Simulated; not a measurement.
# ScNi4Sn, r2SCAN: a self-consistent calculation at fixed positions

Program: an electronic-structure code (development build), plane waves with its own PAW datasets. The cell is strained, with displaced atoms. It was generated, and needn't be a real material.

## Input

Lengths are in Å, energies in eV and positions fractional. Keys for the starting density, mixing and convergence are left out.

```yaml
crystal:
  lattice:
    - [-0.085516, 3.508797, 3.400601]
    - [3.519382, -0.099154, 3.414239]
    - [3.534287, 3.537341, -0.11406]
  atoms:
    - { symbol: Sc, position: [0.967639, 0.041964, 0.968169] }
    - { symbol: Ni, position: [0.63091, 0.627077, 0.609939] }
    - { symbol: Ni, position: [0.17136, 0.583898, 0.65637] }
    - { symbol: Ni, position: [0.622425, 0.641457, 0.116951] }
    - { symbol: Ni, position: [0.621824, 0.118052, 0.60864] }
    - { symbol: Sn, position: [0.207876, 0.263918, 0.282395] }
kpoints:
  mp_grid: { grid: [5, 5, 4], shift: [0.0, 0.5, 0.0] }
magnetization:
  spin_polarized: false
scf:
  occupations: { method: fermi_dirac }
  lower_state_search: "off"
hamiltonian:
  pseudopotentials: { kind: paw }
  xc: r2scan
basis:
  ecutwfc: 500
```

## Result

- Free energy: -31561.9576 eV per cell, -5260.3263 eV per atom (its zero depends on the PAW datasets)
- Energy extrapolated to zero smearing: -31561.8688 eV per cell
- Valence electrons: 97
- k-points at the start of the run: 51
- Spin: not polarised

Electrons near each atom are the smooth valence density's integral over a sphere (radii in Å: Sc 1.40, Ni 1.38, Sn 1.40). The spheres may overlap, only waves up to 11 Å⁻¹ are summed, and the values aren't ionic charges.

| Atom | Electrons |
|---|---|
| Sc 1 | 9.50 |
| Ni 2 | 17.85 |
| Ni 3 | 17.81 |
| Ni 4 | 17.73 |
| Ni 5 | 17.79 |
| Sn 6 | 12.27 |

Long-wave Fourier components of the smooth valence density, as its integral over the cell times exp(-iG·r), in electrons:

| h k l | d, Å | Re | Im |
|---|---|---|---|
| 0 0 1 | 4.143 | -15.3 | 13.7 |
| 0 1 0 | 4.117 | -15.7 | 8.13 |
| 1 0 0 | 4.096 | -14.9 | 10.9 |
| 1 1 1 | 3.966 | -14.8 | -8.55 |
| 1 0 1 | 3.570 | 5.86 | 0.67 |
| 0 1 1 | 3.568 | -1.03 | 2.12 |
| 1 1 0 | 3.462 | -4.44 | -2.01 |
| 1 -1 0 | 2.550 | 13.1 | 12.8 |
| 0 1 -1 | 2.532 | 10.4 | 5.19 |
| 1 0 -1 | 2.521 | 11.4 | 2.05 |
| 1 1 2 | 2.498 | 10.1 | -3.51 |
| 1 2 1 | 2.449 | 11.9 | -5.67 |
| 2 1 1 | 2.441 | 12.7 | 11.3 |
| 1 -1 1 | 2.175 | 14.0 | -20.5 |

This state isn't known to be the ground state.
